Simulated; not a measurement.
# Eu2Ir2In8, r2SCAN: a self-consistent calculation at fixed positions

Program: an electronic-structure code (development build), plane waves with its own PAW datasets. The cell matches entry 7032181 of the Crystallography Open Database, at 0.986 times its volume per atom.

## Input

Lengths are in Å, energies in eV and positions fractional. Keys for the starting density, mixing and convergence are left out.

```yaml
crystal:
  lattice:
    - [4.540694, 0.0, 0.0]
    - [2.270347, -8.489851, 0.0]
    - [0.0, 0.0, -7.27164]
  atoms:
    - { symbol: Eu, position: [0.3748, 0.2504, 0.75] }
    - { symbol: Eu, position: [0.6252, 0.7496, 0.25] }
    - { symbol: Ir, position: [0.71906, 0.56188, 0.75] }
    - { symbol: Ir, position: [0.28094, 0.43812, 0.25] }
    - { symbol: In, position: [0.18587, 0.62826, 0.9552] }
    - { symbol: In, position: [0.81413, 0.37174, 0.4552] }
    - { symbol: In, position: [0.81413, 0.37174, 0.0448] }
    - { symbol: In, position: [0.18587, 0.62826, 0.5448] }
    - { symbol: In, position: [0.56541, 0.86918, 0.75] }
    - { symbol: In, position: [0.43459, 0.13082, 0.25] }
    - { symbol: In, position: [0.0, 0.0, 0.0] }
    - { symbol: In, position: [0.0, 0.0, 0.5] }
kpoints:
  mp_grid: { grid: [4, 2, 3], shift: [0.0, 0.0, 0.5] }
magnetization:
  spin_polarized: false
scf:
  occupations: { method: fermi_dirac }
  lower_state_search: standard
hamiltonian:
  pseudopotentials: { kind: paw }
  xc: r2scan
basis:
  ecutwfc: 500
```

## Result

- Free energy: -86343.5968 eV per cell, -7195.2997 eV per atom (its zero depends on the PAW datasets)
- Energy extrapolated to zero smearing: -86343.4326 eV per cell
- Valence electrons: 172
- k-points at the start of the run: 14 (the crystal's symmetry wasn't imposed)
- Spin: not polarised

Electrons near each atom are the smooth valence density's integral over a sphere (radii in Å: Eu 1.40, Ir 1.40, In 1.40). The spheres may overlap, only waves up to 11 Å⁻¹ are summed, and the values aren't ionic charges.

| Atom | Electrons |
|---|---|
| Eu 1 | 14.68 |
| Eu 2 | 14.68 |
| Ir 3 | 16.09 |
| Ir 4 | 16.09 |
| In 5 | 11.61 |
| In 6 | 11.61 |
| In 7 | 11.61 |
| In 8 | 11.61 |
| In 9 | 11.54 |
| In 10 | 11.54 |
| In 11 | 11.44 |
| In 12 | 11.44 |

Long-wave Fourier components of the smooth valence density, as its integral over the cell times exp(-iG·r), in electrons:

| h k l | d, Å | Re | Im |
|---|---|---|---|
| 0 1 0 | 8.490 | -22.4 | 0.00 |
| 0 1 1 | 5.523 | -7.72 | 0.00 |
| 0 1 -1 | 5.523 | 7.72 | 0.00 |
| 1 0 0 | 4.387 | -5.71 | 0.00 |
| 1 1 0 | 4.387 | -5.73 | 0.00 |
| 0 2 0 | 4.245 | 10.3 | 0.00 |
| 1 0 1 | 3.756 | -5.67 | 0.00 |
| 1 0 -1 | 3.756 | 5.67 | 0.00 |
| 1 1 1 | 3.756 | 5.68 | 0.00 |
| 1 1 -1 | 3.756 | -5.68 | 0.00 |
| 0 2 1 | 3.666 | 8.76 | 0.00 |
| 0 2 -1 | 3.666 | -8.76 | 0.00 |
| 0 0 2 | 3.636 | -16.2 | 0.00 |
| 1 2 0 | 3.542 | 7.39 | 0.00 |

This state isn't known to be the ground state.
